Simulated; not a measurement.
# YCo2Al9, a composed functional: a self-consistent calculation at fixed positions

Program: an electronic-structure code (development build), plane waves with its own PAW datasets. The cell is a known structure type with other elements put in, at an estimated volume. It was generated, and needn't be a real material.

## Input

Lengths are in Å, energies in eV and positions fractional. Keys for the starting density, mixing and convergence are left out.

```yaml
crystal:
  lattice:
    - [7.862245, 0.0, 0.0]
    - [-3.931123, 6.808904, 0.0]
    - [0.0, 0.0, 3.896635]
  atoms:
    - { symbol: "Y", position: [0.0, 0.0, 0.0] }
    - { symbol: Co, position: [0.3333, 0.6667, 0.0] }
    - { symbol: Co, position: [0.6666, 0.3333, 0.0] }
    - { symbol: Al, position: [0.5, 0.0, 0.0] }
    - { symbol: Al, position: [0.5, 0.5, 0.0] }
    - { symbol: Al, position: [0.0, 0.5, 0.0] }
    - { symbol: Al, position: [0.21273, 0.42546, 0.5] }
    - { symbol: Al, position: [0.78727, 0.21273, 0.5] }
    - { symbol: Al, position: [0.57454, 0.78727, 0.5] }
    - { symbol: Al, position: [0.78727, 0.57454, 0.5] }
    - { symbol: Al, position: [0.21273, 0.78727, 0.5] }
    - { symbol: Al, position: [0.42546, 0.21273, 0.5] }
kpoints:
  mp_grid: { grid: [3, 3, 5], shift: [0.0, 0.0, 0.5] }
magnetization:
  spin_polarized: false
scf:
  occupations: { method: fermi_dirac }
  lower_state_search: "off"
hamiltonian:
  pseudopotentials: { kind: paw }
  xc: { exchange: r2scan, correlation: pbesol }
basis:
  ecutwfc: 500
```

## Result

- Free energy: -19023.6703 eV per cell, -1585.3059 eV per atom (its zero depends on the PAW datasets)
- Energy extrapolated to zero smearing: -19023.5982 eV per cell
- Valence electrons: 72
- k-points at the start of the run: 12
- Spin: not polarised

Electrons near each atom are the smooth valence density's integral over a sphere (radii in Å: Y 1.40, Co 1.39, Al 1.40). The spheres may overlap, only waves up to 11 Å⁻¹ are summed, and the values aren't ionic charges.

| Atom | Electrons |
|---|---|
| Y 1 | 8.64 |
| Co 2 | 17.34 |
| Co 3 | 17.34 |
| Al 4 | 2.41 |
| Al 5 | 2.41 |
| Al 6 | 2.41 |
| Al 7 | 2.19 |
| Al 8 | 2.19 |
| Al 9 | 2.19 |
| Al 10 | 2.19 |
| Al 11 | 2.19 |
| Al 12 | 2.19 |

Long-wave Fourier components of the smooth valence density, as its integral over the cell times exp(-iG·r), in electrons:

| h k l | d, Å | Re | Im |
|---|---|---|---|
| 0 1 0 | 6.809 | -11.0 | 0.00 |
| 1 0 0 | 6.809 | -11.0 | -0.01 |
| 1 -1 0 | 6.809 | -11.0 | -0.01 |
| 1 -2 0 | 3.931 | 33.4 | 0.01 |
| 1 1 0 | 3.931 | 33.4 | 0.01 |
| 2 -1 0 | 3.931 | 33.4 | 0.02 |
| 0 0 1 | 3.897 | 31.5 | 0.00 |
| 0 2 0 | 3.405 | -7.16 | 0.00 |
| 2 0 0 | 3.405 | -7.14 | -0.01 |
| 2 -2 0 | 3.405 | -7.14 | -0.01 |
| 0 1 1 | 3.382 | -7.93 | 0.00 |
| 0 1 -1 | 3.382 | -7.93 | 0.00 |
| 1 0 1 | 3.382 | -7.94 | 0.00 |
| 1 0 -1 | 3.382 | -7.94 | 0.00 |

This state isn't known to be the ground state.
